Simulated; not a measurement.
# B4Ca4, PBE: a self-consistent calculation at fixed positions

Program: an electronic-structure code (development build), plane waves with its own PAW datasets. The cell is a known structure type with other elements put in, at an estimated volume. It was generated, and needn't be a real material.

## Input

Lengths are in Å, energies in eV and positions fractional. Keys for the starting density, mixing and convergence are left out.

```yaml
crystal:
  lattice:
    - [7.452073, 0.0, 0.0]
    - [0.0, 3.613781, 0.0]
    - [0.0, 0.0, 5.379809]
  atoms:
    - { symbol: B, position: [0.028, 0.25, 0.611] }
    - { symbol: B, position: [0.472, 0.75, 0.111] }
    - { symbol: B, position: [0.528, 0.25, 0.889] }
    - { symbol: B, position: [0.972, 0.75, 0.389] }
    - { symbol: Ca, position: [0.18, 0.25, 0.125] }
    - { symbol: Ca, position: [0.32, 0.75, 0.625] }
    - { symbol: Ca, position: [0.68, 0.25, 0.375] }
    - { symbol: Ca, position: [0.82, 0.75, 0.875] }
kpoints:
  mp_grid: { grid: [3, 5, 4], shift: [0.0, 0.5, 0.5] }
magnetization:
  spin_polarized: false
scf:
  occupations: { method: fermi_dirac }
  lower_state_search: "off"
hamiltonian:
  pseudopotentials: { kind: paw }
  xc: pbe
basis:
  ecutwfc: 420
```

## Result

- Free energy: -7888.2080 eV per cell, -986.0260 eV per atom (its zero depends on the PAW datasets)
- Energy extrapolated to zero smearing: -7888.1141 eV per cell
- Valence electrons: 52
- k-points at the start of the run: 12
- Spin: not polarised

Electrons near each atom are the smooth valence density's integral over a sphere (radii in Å: B 1.15, Ca 1.40). The spheres may overlap, only waves up to 11 Å⁻¹ are summed, and the values aren't ionic charges.

| Atom | Electrons |
|---|---|
| B 1 | 2.43 |
| B 2 | 2.43 |
| B 3 | 2.43 |
| B 4 | 2.43 |
| Ca 5 | 8.54 |
| Ca 6 | 8.54 |
| Ca 7 | 8.54 |
| Ca 8 | 8.54 |

Long-wave Fourier components of the smooth valence density, as its integral over the cell times exp(-iG·r), in electrons:

| h k l | d, Å | Re | Im |
|---|---|---|---|
| 1 0 1 | 4.362 | 2.21 | 0.00 |
| 1 0 -1 | 4.362 | 2.21 | 0.00 |
| 2 0 0 | 3.726 | -9.78 | 0.00 |
| 2 0 1 | 3.063 | -11.3 | 0.00 |
| 2 0 -1 | 3.063 | 11.3 | 0.00 |
| 0 1 1 | 3.000 | -12.2 | 0.00 |
| 0 1 -1 | 3.000 | 12.2 | 0.00 |
| 1 1 1 | 2.783 | -13.0 | 0.00 |
| 1 1 -1 | 2.783 | -13.0 | 0.00 |
| 1 -1 1 | 2.783 | 13.0 | 0.00 |
| 1 -1 -1 | 2.783 | 13.0 | 0.00 |
| 0 0 2 | 2.690 | 0.41 | 0.00 |
| 2 1 0 | 2.594 | -16.8 | 0.00 |
| 2 -1 0 | 2.594 | 16.8 | 0.00 |

This state isn't known to be the ground state.
